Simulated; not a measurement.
# Ge2Fe2Dy, r2SCAN: a self-consistent calculation at fixed positions

Program: an electronic-structure code (development build), plane waves with its own PAW datasets. The cell is strained, with displaced atoms. It was generated, and needn't be a real material.

## Input

Lengths are in Å, energies in eV and positions fractional. Keys for the starting density, mixing and convergence are left out.

```yaml
crystal:
  lattice:
    - [-0.012002, 4.011423, 0.000381]
    - [4.03064, -0.012002, -0.004374]
    - [2.015094, 1.999207, -5.301852]
  atoms:
    - { symbol: Ge, position: [0.394154, 0.394865, 0.237248] }
    - { symbol: Ge, position: [0.625294, 0.620254, 0.763608] }
    - { symbol: Fe, position: [0.754015, 0.25567, 0.49996] }
    - { symbol: Fe, position: [0.255258, 0.770083, 0.498838] }
    - { symbol: Dy, position: [0.019905, 0.999101, 0.001516] }
kpoints:
  mp_grid: { grid: [5, 5, 4], shift: [0.0, 0.5, 0.0] }
magnetization:
  spin_polarized: false
scf:
  occupations: { method: fermi_dirac }
  lower_state_search: standard
hamiltonian:
  pseudopotentials: { kind: paw }
  xc: r2scan
basis:
  ecutwfc: 500
```

## Result

- Free energy: -28191.6512 eV per cell, -5638.3302 eV per atom (its zero depends on the PAW datasets)
- Energy extrapolated to zero smearing: -28191.4062 eV per cell
- Valence electrons: 80
- k-points at the start of the run: 51
- Spin: not polarised

Electrons near each atom are the smooth valence density's integral over a sphere (radii in Å: Ge 1.40, Fe 1.40, Dy 1.40). The spheres may overlap, only waves up to 11 Å⁻¹ are summed, and the values aren't ionic charges.

| Atom | Electrons |
|---|---|
| Ge 1 | 13.36 |
| Ge 2 | 13.35 |
| Fe 3 | 15.77 |
| Fe 4 | 15.77 |
| Dy 5 | 17.84 |

Long-wave Fourier components of the smooth valence density, as its integral over the cell times exp(-iG·r), in electrons:

| h k l | d, Å | Re | Im |
|---|---|---|---|
| 0 0 1 | 5.300 | -9.82 | -0.27 |
| 0 1 1 | 3.770 | -1.99 | 0.81 |
| 0 1 0 | 3.765 | -0.82 | 0.78 |
| 1 0 0 | 3.752 | -1.93 | -0.82 |
| 1 0 1 | 3.752 | -1.31 | -0.95 |
| 1 -1 0 | 2.852 | 8.67 | -3.01 |
| 1 1 1 | 2.835 | 8.59 | -1.29 |
| 0 1 2 | 2.660 | 23.9 | -0.82 |
| 0 1 -1 | 2.654 | 20.9 | -0.20 |
| 1 0 -1 | 2.652 | 22.3 | -1.96 |
| 1 0 2 | 2.651 | 22.7 | -2.40 |
| 0 0 2 | 2.650 | 14.7 | 0.04 |
| 1 -1 -1 | 2.513 | 32.3 | -0.35 |
| 1 -1 1 | 2.510 | 32.9 | -0.42 |

This state isn't known to be the ground state.
